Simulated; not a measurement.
# TmAl2, PBE: a self-consistent calculation at fixed positions

Program: an electronic-structure code (development build), plane waves with its own PAW datasets. The cell is a known structure type with other elements put in, then strained and with its atoms displaced. It was generated, and needn't be a real material.

## Input

Lengths are in Å, energies in eV and positions fractional. Keys for the starting density, mixing and convergence are left out.

```yaml
crystal:
  lattice:
    - [3.8709, -0.021572, 0.02582]
    - [-1.954132, 3.376511, -0.015045]
    - [0.025503, -0.002435, 3.784883]
  atoms:
    - { symbol: Tm, position: [0.99323, 0.004085, 0.006938] }
    - { symbol: Al, position: [0.336336, 0.629011, 0.498345] }
    - { symbol: Al, position: [0.658518, 0.337354, 0.500729] }
kpoints:
  mp_grid: { grid: [5, 5, 5], shift: [0.5, 0.0, 0.0] }
magnetization:
  spin_polarized: false
scf:
  occupations: { method: fermi_dirac }
  lower_state_search: "off"
hamiltonian:
  pseudopotentials: { kind: paw }
  xc: pbe
basis:
  ecutwfc: 420
```

## Result

- Free energy: -13985.0274 eV per cell, -4661.6758 eV per atom (its zero depends on the PAW datasets)
- Energy extrapolated to zero smearing: -13984.8497 eV per cell
- Valence electrons: 29
- k-points at the start of the run: 63
- Spin: not polarised

Electrons near each atom are the smooth valence density's integral over a sphere (radii in Å: Tm 1.40, Al 1.40). The spheres may overlap, only waves up to 11 Å⁻¹ are summed, and the values aren't ionic charges.

| Atom | Electrons |
|---|---|
| Tm 1 | 21.14 |
| Al 2 | 2.84 |
| Al 3 | 2.81 |

Long-wave Fourier components of the smooth valence density, as its integral over the cell times exp(-iG·r), in electrons:

| h k l | d, Å | Re | Im |
|---|---|---|---|
| 0 0 1 | 3.785 | 15.4 | -0.79 |
| 1 -1 0 | 3.372 | 16.2 | 1.21 |
| 0 1 0 | 3.366 | 15.7 | -0.55 |
| 1 0 0 | 3.339 | 15.8 | 0.70 |
| 1 -1 1 | 2.533 | 14.2 | 0.33 |
| 1 0 1 | 2.518 | 14.2 | -0.01 |
| 0 1 -1 | 2.516 | 14.2 | 0.28 |
| 0 1 1 | 2.514 | 14.2 | -0.93 |
| 1 -1 -1 | 2.502 | 14.0 | 1.53 |
| 1 0 -1 | 2.490 | 14.0 | 1.19 |
| 1 -2 0 | 1.951 | 10.9 | 1.14 |
| 2 -1 0 | 1.935 | 10.7 | 1.27 |
| 1 1 0 | 1.932 | 10.9 | 0.14 |
| 0 0 2 | 1.892 | 10.7 | -0.95 |

This state isn't known to be the ground state.
